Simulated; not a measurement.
# Be8C4, PBE: a self-consistent calculation at fixed positions

Program: an electronic-structure code (development build), plane waves with its own PAW datasets. The cell is strained, with displaced atoms. It was generated, and needn't be a real material.

## Input

Lengths are in Å, energies in eV and positions fractional. Keys for the starting density, mixing and convergence are left out.

```yaml
crystal:
  lattice:
    - [-2.180695, -0.019062, 2.144865]
    - [2.130978, -4.184203, 2.133273]
    - [2.101867, 4.116968, 2.027913]
  atoms:
    - { symbol: Be, position: [0.993697, 0.124351, 0.379373] }
    - { symbol: Be, position: [0.991771, 0.62656, 0.865966] }
    - { symbol: Be, position: [0.502521, 0.119771, 0.865911] }
    - { symbol: Be, position: [0.499934, 0.619235, 0.359721] }
    - { symbol: Be, position: [0.999828, 0.368701, 0.125967] }
    - { symbol: Be, position: [0.017955, 0.877846, 0.625266] }
    - { symbol: Be, position: [0.510982, 0.380159, 0.632403] }
    - { symbol: Be, position: [0.488198, 0.883436, 0.128403] }
    - { symbol: C, position: [0.003296, 0.984334, 0.996076] }
    - { symbol: C, position: [0.002159, 0.502808, 0.500951] }
    - { symbol: C, position: [0.507632, 0.007001, 0.503108] }
    - { symbol: C, position: [0.512126, 0.49772, 0.996285] }
kpoints:
  mp_grid: { grid: [6, 4, 4], shift: [0.0, 0.0, 0.0] }
magnetization:
  spin_polarized: false
scf:
  occupations: { method: fermi_dirac }
  lower_state_search: "off"
hamiltonian:
  pseudopotentials: { kind: paw }
  xc: pbe
basis:
  ecutwfc: 420
```

## Result

- Free energy: -1747.9678 eV per cell, -145.6640 eV per atom (its zero depends on the PAW datasets)
- Energy extrapolated to zero smearing: -1747.9675 eV per cell
- Valence electrons: 32
- k-points at the start of the run: 52
- Spin: not polarised

Electrons near each atom are the smooth valence density's integral over a sphere (radii in Å: Be 1.31, C 1.06). The spheres may overlap, only waves up to 11 Å⁻¹ are summed, and the values aren't ionic charges.

| Atom | Electrons |
|---|---|
| Be 1 | 3.46 |
| Be 2 | 3.62 |
| Be 3 | 3.48 |
| Be 4 | 3.42 |
| Be 5 | 3.37 |
| Be 6 | 3.51 |
| Be 7 | 3.56 |
| Be 8 | 3.51 |
| C 9 | 4.31 |
| C 10 | 4.29 |
| C 11 | 4.31 |
| C 12 | 4.29 |

Long-wave Fourier components of the smooth valence density, as its integral over the cell times exp(-iG·r), in electrons:

| h k l | d, Å | Re | Im |
|---|---|---|---|
| 0 1 0 | 4.880 | 0.04 | 0.14 |
| 0 0 1 | 4.775 | -0.02 | 0.32 |
| 0 1 -1 | 4.149 | -0.01 | 0.32 |
| 1 0 0 | 3.058 | 0.01 | 0.23 |
| 0 1 1 | 2.967 | -0.03 | 0.35 |
| 1 0 -1 | 2.600 | -0.01 | 0.04 |
| 1 -1 0 | 2.599 | -0.09 | -0.58 |
| 1 1 0 | 2.584 | 0.09 | 0.22 |
| 1 0 1 | 2.551 | -0.06 | 0.05 |
| 0 2 -1 | 2.530 | -0.06 | 0.59 |
| 0 1 -2 | 2.486 | 0.10 | 0.13 |
| 1 1 -1 | 2.477 | 8.02 | -0.26 |
| 1 -1 1 | 2.447 | 7.97 | -0.39 |
| 0 2 0 | 2.440 | 7.86 | 0.20 |

This state isn't known to be the ground state.
